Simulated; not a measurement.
# P2SrNi2, r2SCAN: a self-consistent calculation at fixed positions

Program: an electronic-structure code (development build), plane waves with its own PAW datasets. The cell is a known structure type with other elements put in, at an estimated volume. It was generated, and needn't be a real material.

## Input

Lengths are in Å, energies in eV and positions fractional. Keys for the starting density, mixing and convergence are left out.

```yaml
crystal:
  lattice:
    - [0.0, 3.940875, 0.0]
    - [3.940875, 0.0, 0.0]
    - [1.970438, 1.970438, -5.440323]
  atoms:
    - { symbol: P, position: [0.375, 0.375, 0.25] }
    - { symbol: P, position: [0.625, 0.625, 0.75] }
    - { symbol: Sr, position: [0.0, 0.0, 0.0] }
    - { symbol: Ni, position: [0.75, 0.25, 0.5] }
    - { symbol: Ni, position: [0.25, 0.75, 0.5] }
kpoints:
  mp_grid: { grid: [5, 5, 4], shift: [0.0, 0.0, 0.5] }
magnetization:
  spin_polarized: false
scf:
  occupations: { method: cold, width: 0.0368 }
  lower_state_search: "off"
hamiltonian:
  pseudopotentials: { kind: paw }
  xc: r2scan
basis:
  ecutwfc: 500
```

## Result

- Free energy: -16767.6183 eV per cell, -3353.5237 eV per atom (its zero depends on the PAW datasets)
- Energy extrapolated to zero smearing: -16767.6184 eV per cell
- Valence electrons: 56
- k-points at the start of the run: 30
- Spin: not polarised

Electrons near each atom are the smooth valence density's integral over a sphere (radii in Å: P 1.39, Sr 1.40, Ni 1.38). The spheres may overlap, only waves up to 11 Å⁻¹ are summed, and the values aren't ionic charges.

| Atom | Electrons |
|---|---|
| P 1 | 4.61 |
| P 2 | 4.61 |
| Sr 3 | 8.09 |
| Ni 4 | 17.72 |
| Ni 5 | 17.72 |

Long-wave Fourier components of the smooth valence density, as its integral over the cell times exp(-iG·r), in electrons:

| h k l | d, Å | Re | Im |
|---|---|---|---|
| 0 0 1 | 5.440 | -25.3 | 0.00 |
| 0 1 1 | 3.705 | 2.15 | 0.00 |
| 1 0 0 | 3.705 | 2.15 | 0.00 |
| 1 0 1 | 3.705 | 2.15 | 0.00 |
| 0 1 0 | 3.705 | 2.15 | 0.00 |
| 1 1 1 | 2.787 | -19.2 | 0.00 |
| 1 -1 0 | 2.787 | -19.2 | 0.00 |
| 0 0 2 | 2.720 | 27.1 | 0.00 |
| 0 1 2 | 2.669 | 5.81 | 0.00 |
| 0 1 -1 | 2.669 | 5.81 | 0.00 |
| 1 0 2 | 2.669 | 5.81 | 0.00 |
| 1 0 -1 | 2.669 | 5.81 | 0.00 |
| 1 1 0 | 2.480 | 28.1 | 0.00 |
| 1 1 2 | 2.480 | 28.1 | 0.00 |

This state isn't known to be the ground state.
